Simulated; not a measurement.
# HoS, a composed functional: a self-consistent calculation at fixed positions

Program: an electronic-structure code (development build), plane waves with its own PAW datasets. The cell is a known structure type with other elements put in, at an estimated volume. It was generated, and needn't be a real material.

## Input

Lengths are in Å, energies in eV and positions fractional. Keys for the starting density, mixing and convergence are left out.

```yaml
crystal:
  lattice:
    - [0.0, 2.760076, 2.760076]
    - [2.760076, 0.0, 2.760076]
    - [2.760076, 2.760076, 0.0]
  atoms:
    - { symbol: Ho, position: [0.0, 0.0, 0.0], spin: 4.0 }
    - { symbol: S, position: [0.5, 0.5, 0.5] }
kpoints:
  mp_grid: { grid: [6, 6, 6], shift: [0, 0, 0] }
magnetization:
  spin_polarized: true
scf:
  occupations: { method: fermi_dirac, width: 0.024 }
hamiltonian:
  pseudopotentials: { kind: paw }
  xc:
    exchange: hjs_pbesol
    correlation: pbesol
    exx: { coeff: 0.328, omega: 0.295 }
basis:
  ecutwfc: 420
```

## Result

- Free energy: -12143.5630 eV per cell, -6071.7815 eV per atom (its zero depends on the PAW datasets)
- Energy extrapolated to zero smearing: -12143.5626 eV per cell
- Valence electrons: 27
- k-points at the start of the run: 16
- Spin: collinear
- Total spin moment of the cell: about 4.0 μB

Electrons near each atom are the smooth valence density's integral over a sphere (radii in Å: Ho 1.40, S 1.32). The spheres may overlap, only waves up to 11 Å⁻¹ are summed, and the values aren't ionic charges. The spin moments are the program's own, from other spheres that don't overlap.

| Atom | Electrons | Spin moment, μB |
|---|---|---|
| Ho 1 | 18.80 | 4.01 |
| S 2 | 5.52 | -0.02 |

Long-wave Fourier components of the smooth valence density, as its integral over the cell times exp(-iG·r), in electrons:

| h k l | d, Å | Re | Im |
|---|---|---|---|
| 0 0 1 | 3.187 | 11.0 | 0.00 |
| 0 1 0 | 3.187 | 11.0 | 0.00 |
| 1 0 0 | 3.187 | 11.0 | 0.00 |
| 1 1 1 | 3.187 | 11.0 | 0.00 |
| 0 1 1 | 2.760 | 14.8 | 0.00 |
| 1 0 1 | 2.760 | 14.8 | 0.00 |
| 1 1 0 | 2.760 | 14.8 | 0.00 |
| 0 1 -1 | 1.952 | 9.67 | 0.00 |
| 1 0 -1 | 1.952 | 9.67 | 0.00 |
| 1 1 2 | 1.952 | 9.67 | 0.00 |
| 1 2 1 | 1.952 | 9.67 | 0.00 |
| 1 -1 0 | 1.952 | 9.67 | 0.00 |
| 2 1 1 | 1.952 | 9.67 | 0.00 |
| 0 1 2 | 1.664 | 7.00 | 0.00 |

This state isn't known to be the ground state. An open f shell has many self-consistent states, and a run often ends in a higher one.
